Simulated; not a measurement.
# CdAl4Si4, a composed functional: a self-consistent calculation at fixed positions

Program: an electronic-structure code (development build), plane waves with its own PAW datasets. The cell is a crystal's, with a point defect. It was generated, and needn't be a real material.

## Input

Lengths are in Å, energies in eV and positions fractional. Keys for the starting density, mixing and convergence are left out.

```yaml
crystal:
  lattice:
    - [6.398324, 3.698718, 0.022373]
    - [-2.079243, 3.605998, -0.072147]
    - [4.314397, -0.043273, 6.740948]
  atoms:
    - { symbol: Cd, position: [0.006691, 0.991013, 0.9946] }
    - { symbol: Al, position: [0.340054, 0.320006, 0.645967] }
    - { symbol: Al, position: [0.844001, 0.819252, 0.646975] }
    - { symbol: Al, position: [0.149383, 0.183565, 0.361086] }
    - { symbol: Al, position: [0.657305, 0.662493, 0.360902] }
    - { symbol: Si, position: [0.02847, 0.626568, 0.260121] }
    - { symbol: Si, position: [0.543939, 0.133612, 0.261958] }
    - { symbol: Si, position: [0.458592, 0.880318, 0.740209] }
    - { symbol: Si, position: [0.961697, 0.378114, 0.729868] }
kpoints:
  mp_grid: { grid: [3, 5, 3], shift: [0.5, 0.0, 0.0] }
magnetization:
  spin_polarized: false
scf:
  occupations: { method: fermi_dirac }
  lower_state_search: "off"
hamiltonian:
  pseudopotentials: { kind: paw }
  xc: { exchange: pbe, correlation: pbe }
basis:
  ecutwfc: 420
```

## Result

- Free energy: -12944.8408 eV per cell, -1438.3156 eV per atom (its zero depends on the PAW datasets)
- Energy extrapolated to zero smearing: -12944.7751 eV per cell
- Valence electrons: 48
- k-points at the start of the run: 23
- Spin: not polarised

Electrons near each atom are the smooth valence density's integral over a sphere (radii in Å: Cd 1.40, Al 1.40, Si 1.40). The spheres may overlap, only waves up to 11 Å⁻¹ are summed, and the values aren't ionic charges.

| Atom | Electrons |
|---|---|
| Cd 1 | 18.62 |
| Al 2 | 2.12 |
| Al 3 | 2.12 |
| Al 4 | 2.09 |
| Al 5 | 2.18 |
| Si 6 | 3.32 |
| Si 7 | 3.24 |
| Si 8 | 3.27 |
| Si 9 | 3.39 |

Long-wave Fourier components of the smooth valence density, as its integral over the cell times exp(-iG·r), in electrons:

| h k l | d, Å | Re | Im |
|---|---|---|---|
| 0 0 1 | 6.691 | 11.8 | 0.72 |
| 1 0 1 | 6.486 | 18.3 | -0.33 |
| 1 0 0 | 6.452 | 18.2 | -0.49 |
| 0 1 -1 | 4.013 | 15.9 | 0.32 |
| 0 1 0 | 3.935 | 15.3 | 0.73 |
| 1 0 2 | 3.829 | 15.2 | 0.00 |
| 1 0 -1 | 3.808 | 14.9 | -1.17 |
| 2 0 1 | 3.695 | 9.50 | -0.87 |
| 1 1 0 | 3.627 | 9.71 | 0.19 |
| 1 -1 1 | 3.624 | 10.1 | -1.09 |
| 0 0 2 | 3.345 | 8.07 | 0.86 |
| 2 0 2 | 3.243 | 12.6 | -0.53 |
| 1 -1 2 | 3.231 | 18.2 | -0.04 |
| 2 0 0 | 3.226 | 17.9 | -1.08 |

This state isn't known to be the ground state.
